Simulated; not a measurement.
# Se3SCu2Al2, BLYP with spin-orbit coupling: a self-consistent calculation at fixed positions

Program: an electronic-structure code (development build), plane waves with its own PAW datasets. The cell is a crystal's, with a point defect. It was generated, and needn't be a real material.

## Input

Lengths are in Å, energies in eV and positions fractional. Keys for the starting density, mixing and convergence are left out.

```yaml
crystal:
  lattice:
    - [0.093202, 5.720439, 0.103203]
    - [5.502463, 0.093202, 0.053774]
    - [2.745553, 2.806484, -5.242065]
  atoms:
    - { symbol: Se, position: [0.352127, 0.37101, 0.748525] }
    - { symbol: Se, position: [0.623028, 0.125887, 0.253283] }
    - { symbol: S, position: [0.845029, 0.846392, 0.742851] }
    - { symbol: Se, position: [0.109254, 0.637987, 0.237657] }
    - { symbol: Cu, position: [0.987463, 0.998346, 0.967533], spin: 1, spin_axis: [0.41921, 0.42851, -0.8004] }
    - { symbol: Cu, position: [0.748413, 0.265015, 0.490097], spin: 1, spin_axis: [0.41921, 0.42851, -0.8004] }
    - { symbol: Al, position: [0.485708, 0.501526, 0.013941] }
    - { symbol: Al, position: [0.2705, 0.729431, 0.474212] }
kpoints:
  mp_grid: { grid: [4, 4, 4], shift: [0.5, 0.5, 0.5] }
magnetization:
  noncollinear: true
  spin_orbit: true
scf:
  occupations: { method: fermi_dirac }
hamiltonian:
  pseudopotentials: { kind: paw_fr }
  xc: blyp
total_charge: -2
basis:
  ecutwfc: 420
```

## Result

- Free energy: -31682.5302 eV per cell, -3960.3163 eV per atom (its zero depends on the PAW datasets)
- Energy extrapolated to zero smearing: -31682.4514 eV per cell
- Valence electrons: 100
- k-points at the start of the run: 64
- Spin: spinor wavefunctions, with every site's spin moment under 0.01 μB

Electrons near each atom are the smooth valence density's integral over a sphere (radii in Å: Se 1.40, S 1.32, Cu 1.40, Al 1.40). The spheres may overlap, only waves up to 11 Å⁻¹ are summed, and the values aren't ionic charges.

| Atom | Electrons |
|---|---|
| Se 1 | 15.44 |
| Se 2 | 15.40 |
| S 3 | 5.53 |
| Se 4 | 15.46 |
| Cu 5 | 18.77 |
| Cu 6 | 18.79 |
| Al 7 | 2.49 |
| Al 8 | 2.51 |

Long-wave Fourier components of the smooth valence density, as its integral over the cell times exp(-iG·r), in electrons:

| h k l | d, Å | Re | Im |
|---|---|---|---|
| 0 0 1 | 5.317 | 0.14 | -7.30 |
| 1 0 0 | 5.112 | 10.1 | 10.3 |
| 1 0 1 | 4.960 | 25.1 | -18.0 |
| 0 1 0 | 4.923 | 7.52 | -20.7 |
| 0 1 1 | 4.848 | 22.0 | 12.6 |
| 1 1 1 | 4.029 | 8.62 | 2.06 |
| 1 -1 0 | 3.900 | -8.60 | -1.14 |
| 1 1 0 | 3.274 | 28.3 | 37.4 |
| 1 -1 -1 | 3.162 | 33.6 | -38.2 |
| 1 1 2 | 3.152 | 34.2 | -28.2 |
| 1 -1 1 | 3.127 | 25.8 | 42.6 |
| 1 0 -1 | 3.063 | 7.01 | -11.2 |
| 0 1 -1 | 3.005 | 9.14 | 18.5 |
| 1 0 2 | 2.964 | 13.7 | 24.9 |

This state isn't known to be the ground state.
